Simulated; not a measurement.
# Cu4Br4, a composed functional: a self-consistent calculation at fixed positions

Program: an electronic-structure code (development build), plane waves with its own PAW datasets. The cell is disordered. It was generated, and needn't be a real material.

## Input

Lengths are in Å, energies in eV and positions fractional. Keys for the starting density, mixing and convergence are left out.

```yaml
crystal:
  lattice:
    - [4.339236, 0.218774, 0.804093]
    - [-0.502213, 6.300578, -0.795713]
    - [-0.405679, 0.624399, 6.856236]
  atoms:
    - { symbol: Cu, position: [0.192269, 0.391495, 0.15523] }
    - { symbol: Cu, position: [0.480442, 0.704112, 0.758103] }
    - { symbol: Cu, position: [0.718017, 0.151052, 0.948613] }
    - { symbol: Cu, position: [0.57452, 0.176653, 0.413948] }
    - { symbol: Br, position: [0.706522, 0.656867, 0.33686] }
    - { symbol: Br, position: [0.235454, 0.891557, 0.169575] }
    - { symbol: Br, position: [0.023457, 0.950077, 0.594025] }
    - { symbol: Br, position: [0.994287, 0.424424, 0.633916] }
kpoints:
  mp_grid: { grid: [4, 3, 3], shift: [0.5, 0.0, 0.0] }
magnetization:
  spin_polarized: false
scf:
  occupations: { method: fermi_dirac }
  lower_state_search: "off"
hamiltonian:
  pseudopotentials: { kind: paw }
  xc:
    exchange: { pbe: { weight: 1.0, kappa: 1.125, mu: 0.1385 } }
    correlation: { pbe: { weight: 1.0, beta: 0.0856 } }
basis:
  ecutwfc: 420
```

## Result

- Free energy: -37286.9028 eV per cell, -4660.8629 eV per atom (its zero depends on the PAW datasets)
- Energy extrapolated to zero smearing: -37286.8537 eV per cell
- Valence electrons: 104
- k-points at the start of the run: 18
- Spin: not polarised

Electrons near each atom are the smooth valence density's integral over a sphere (radii in Å: Cu 1.40, Br 1.40). The spheres may overlap, only waves up to 11 Å⁻¹ are summed, and the values aren't ionic charges.

| Atom | Electrons |
|---|---|
| Cu 1 | 17.87 |
| Cu 2 | 17.86 |
| Cu 3 | 17.88 |
| Cu 4 | 17.90 |
| Br 5 | 6.00 |
| Br 6 | 5.94 |
| Br 7 | 5.99 |
| Br 8 | 5.93 |

Long-wave Fourier components of the smooth valence density, as the integral over the cell of the density times exp(-iG·r), in electrons:

| h k l | d, Å | Re | Im |
|---|---|---|---|
| 0 0 1 | 6.838 | 3.52 | -2.99 |
| 0 1 0 | 6.360 | 1.03 | -16.9 |
| 0 1 -1 | 4.713 | 18.9 | -9.23 |
| 0 1 1 | 4.603 | -23.7 | -1.91 |
| 1 0 0 | 4.377 | -20.2 | 5.54 |
| 1 0 1 | 3.918 | -5.38 | -11.6 |
| 1 -1 0 | 3.689 | -17.8 | 22.9 |
| 1 1 0 | 3.528 | 4.03 | 13.8 |
| 1 0 -1 | 3.492 | 17.6 | 5.42 |
| 1 -1 1 | 3.423 | -16.5 | 20.8 |
| 0 0 2 | 3.419 | -4.05 | 3.43 |
| 1 1 1 | 3.255 | 25.0 | 21.3 |
| 0 2 0 | 3.180 | -19.4 | -15.0 |
| 1 -1 -1 | 3.095 | 9.91 | 22.4 |

This state isn't known to be the ground state.
